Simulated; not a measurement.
# P2Ir2BaAg2Bi2, r2SCAN: a self-consistent calculation at fixed positions

Program: an electronic-structure code (development build), plane waves with its own PAW datasets. The cell is a stack of two films. It was generated, and needn't be a real material.

## Input

Lengths are in Å, energies in eV and positions fractional. Keys for the starting density, mixing and convergence are left out.

```yaml
crystal:
  lattice:
    - [4.024163, 0.016546, 0.015773]
    - [0.016546, 3.912148, 0.006607]
    - [0.057934, 0.024269, 14.207279]
  atoms:
    - { symbol: P, position: [0.689029, 0.851379, 0.41595] }
    - { symbol: P, position: [0.679665, 0.890095, 0.141296] }
    - { symbol: Ir, position: [0.198386, 0.880573, 0.042756] }
    - { symbol: Ir, position: [0.692051, 0.426301, 0.050505] }
    - { symbol: Ba, position: [0.222508, 0.418161, 0.285898] }
    - { symbol: Ag, position: [0.861197, 0.177998, 0.670383] }
    - { symbol: Ag, position: [0.876909, 0.173353, 0.921879] }
    - { symbol: Bi, position: [0.364451, 0.654006, 0.538185] }
    - { symbol: Bi, position: [0.353263, 0.658876, 0.782149] }
kpoints:
  mp_grid: { grid: [5, 5, 2], shift: [0.0, 0.0, 0.0] }
magnetization:
  spin_polarized: false
scf:
  occupations: { method: gaussian, width: 0.08 }
  lower_state_search: "off"
hamiltonian:
  pseudopotentials: { kind: paw }
  xc: r2scan
basis:
  ecutwfc: 500
```

## Result

- Free energy: -71407.5260 eV per cell, -7934.1696 eV per atom (its zero depends on the PAW datasets)
- Energy extrapolated to zero smearing: -71407.5172 eV per cell
- Valence electrons: 122
- k-points at the start of the run: 26
- Spin: not polarised

Electrons near each atom are the smooth valence density's integral over a sphere (radii in Å: P 1.39, Ir 1.40, Ba 1.40, Ag 1.40, Bi 1.40). The spheres may overlap, only waves up to 11 Å⁻¹ are summed, and the values aren't ionic charges.

| Atom | Electrons |
|---|---|
| P 1 | 4.59 |
| P 2 | 5.02 |
| Ir 3 | 16.03 |
| Ir 4 | 16.38 |
| Ba 5 | 7.36 |
| Ag 6 | 17.89 |
| Ag 7 | 18.45 |
| Bi 8 | 12.89 |
| Bi 9 | 12.69 |

Long-wave Fourier components of the smooth valence density, as its integral over the cell times exp(-iG·r), in electrons:

| h k l | d, Å | Re | Im |
|---|---|---|---|
| 0 0 1 | 14.207 | 24.8 | 17.9 |
| 0 0 2 | 7.103 | 19.6 | -15.0 |
| 0 0 3 | 4.736 | 20.8 | -8.27 |
| 1 0 0 | 4.024 | 5.56 | 6.06 |
| 0 1 0 | 3.912 | -0.47 | -5.35 |
| 1 0 1 | 3.880 | 3.24 | 16.0 |
| 1 0 -1 | 3.864 | 15.7 | 2.50 |
| 0 1 1 | 3.775 | 14.4 | -3.71 |
| 0 1 -1 | 3.768 | -2.04 | -13.8 |
| 0 0 4 | 3.552 | 8.47 | -9.81 |
| 1 0 2 | 3.513 | 2.72 | 6.33 |
| 1 0 -2 | 3.489 | -3.76 | 1.62 |
| 0 1 2 | 3.432 | 4.52 | 4.84 |
| 0 1 -2 | 3.422 | 1.08 | 4.14 |

This state isn't known to be the ground state.
